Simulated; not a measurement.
# Ca3NF, r2SCAN: a self-consistent calculation at fixed positions

Program: an electronic-structure code (development build), plane waves with its own PAW datasets. The cell is a known structure type with other elements put in, at an estimated volume. It was generated, and needn't be a real material.

## Input

Lengths are in Å, energies in eV and positions fractional. Keys for the starting density, mixing and convergence are left out.

```yaml
crystal:
  lattice:
    - [4.635534, 0.0, 0.0]
    - [0.0, 4.635534, 0.0]
    - [0.0, 0.0, 4.635534]
  atoms:
    - { symbol: Ca, position: [0.0, 0.5, 0.5] }
    - { symbol: Ca, position: [0.5, 0.0, 0.5] }
    - { symbol: Ca, position: [0.5, 0.5, 0.0] }
    - { symbol: "N", position: [0.5, 0.5, 0.5] }
    - { symbol: F, position: [0.0, 0.0, 0.0] }
kpoints:
  mp_grid: { grid: [4, 4, 4], shift: [0.5, 0.5, 0.5] }
magnetization:
  spin_polarized: false
scf:
  occupations: { method: fermi_dirac }
  lower_state_search: "off"
hamiltonian:
  pseudopotentials: { kind: paw }
  xc: r2scan
basis:
  ecutwfc: 500
```

## Result

- Free energy: -6661.8406 eV per cell, -1332.3681 eV per atom (its zero depends on the PAW datasets)
- Energy extrapolated to zero smearing: -6661.7803 eV per cell
- Valence electrons: 42
- k-points at the start of the run: 4
- Spin: not polarised

Electrons near each atom are the smooth valence density's integral over a sphere (radii in Å: Ca 1.40, N 1.02, F 0.96). The spheres may overlap, only waves up to 11 Å⁻¹ are summed, and the values aren't ionic charges.

| Atom | Electrons |
|---|---|
| Ca 1 | 8.62 |
| Ca 2 | 8.62 |
| Ca 3 | 8.62 |
| N 4 | 4.93 |
| F 5 | 6.60 |

Long-wave Fourier components of the smooth valence density, as its integral over the cell times exp(-iG·r), in electrons:

| h k l | d, Å | Re | Im |
|---|---|---|---|
| 0 0 1 | 4.636 | -5.56 | 0.00 |
| 0 1 0 | 4.636 | -5.56 | 0.00 |
| 1 0 0 | 4.636 | -5.56 | 0.00 |
| 0 1 1 | 3.278 | 3.72 | 0.00 |
| 0 1 -1 | 3.278 | 3.72 | 0.00 |
| 1 0 1 | 3.278 | 3.72 | 0.00 |
| 1 0 -1 | 3.278 | 3.72 | 0.00 |
| 1 1 0 | 3.278 | 3.72 | 0.00 |
| 1 -1 0 | 3.278 | 3.72 | 0.00 |
| 1 1 1 | 2.676 | 17.2 | 0.00 |
| 1 1 -1 | 2.676 | 17.2 | 0.00 |
| 1 -1 1 | 2.676 | 17.2 | 0.00 |
| 1 -1 -1 | 2.676 | 17.2 | 0.00 |
| 0 0 2 | 2.318 | 20.5 | 0.00 |

This state isn't known to be the ground state.
